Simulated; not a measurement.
# Ca2Au4, BLYP with spin-orbit coupling: a self-consistent calculation at fixed positions

Program: an electronic-structure code (development build), plane waves with its own PAW datasets. The cell is strained, with displaced atoms. It was generated, and needn't be a real material.

## Input

Lengths are in Å, energies in eV and positions fractional. Keys for the starting density, mixing and convergence are left out.

```yaml
crystal:
  lattice:
    - [-2.347331, 3.622543, 4.114322]
    - [4.693615, 0.001018, -0.001493]
    - [2.348899, 3.622123, -4.113057]
  atoms:
    - { symbol: Ca, position: [0.785947, 0.532935, 0.704364] }
    - { symbol: Ca, position: [0.191308, 0.438808, 0.284786] }
    - { symbol: Au, position: [0.21196, 0.166591, 0.877488] }
    - { symbol: Au, position: [0.614741, 0.167006, 0.281061] }
    - { symbol: Au, position: [0.783337, 0.839499, 0.116424] }
    - { symbol: Au, position: [0.380517, 0.829205, 0.712033] }
kpoints:
  mp_grid: { grid: [4, 5, 4], shift: [0.5, 0.5, 0.5] }
magnetization:
  noncollinear: true
  spin_orbit: true
scf:
  occupations: { method: gaussian, width: 0.1781 }
hamiltonian:
  pseudopotentials: { kind: paw_fr }
  xc: blyp
basis:
  ecutwfc: 420
```

## Result

- Free energy: -56506.3481 eV per cell, -9417.7247 eV per atom (its zero depends on the PAW datasets)
- Energy extrapolated to zero smearing: -56506.3328 eV per cell
- Valence electrons: 96
- k-points at the start of the run: 40
- Spin: spinor wavefunctions, with every site's spin moment under 0.01 μB

Electrons near each atom are the smooth valence density's integral over a sphere (radii in Å: Ca 1.40, Au 1.40). The spheres may overlap, only waves up to 11 Å⁻¹ are summed, and the values aren't ionic charges.

| Atom | Electrons |
|---|---|
| Ca 1 | 8.37 |
| Ca 2 | 8.37 |
| Au 3 | 17.88 |
| Au 4 | 17.88 |
| Au 5 | 17.88 |
| Au 6 | 17.88 |

Long-wave Fourier components of the smooth valence density, as its integral over the cell times exp(-iG·r), in electrons:

| h k l | d, Å | Re | Im |
|---|---|---|---|
| 1 0 0 | 5.438 | -12.2 | 0.08 |
| 0 0 1 | 5.436 | 12.8 | 0.17 |
| 1 0 -1 | 4.113 | -17.2 | 0.61 |
| 1 -1 -1 | 4.078 | 15.6 | 0.62 |
| 0 1 0 | 4.076 | 16.0 | -1.31 |
| 0 1 1 | 3.940 | -0.44 | -0.99 |
| 1 -1 0 | 3.938 | 0.02 | 0.84 |
| 1 0 1 | 3.622 | 31.7 | 0.20 |
| 1 -1 -2 | 2.846 | 15.7 | -1.07 |
| 2 -1 -1 | 2.846 | -17.9 | -0.63 |
| 1 1 0 | 2.845 | -16.8 | -0.75 |
| 0 1 -1 | 2.844 | 17.6 | 0.31 |
| 2 0 0 | 2.719 | -25.5 | -1.72 |
| 0 0 2 | 2.718 | -26.8 | -1.40 |

This state isn't known to be the ground state.
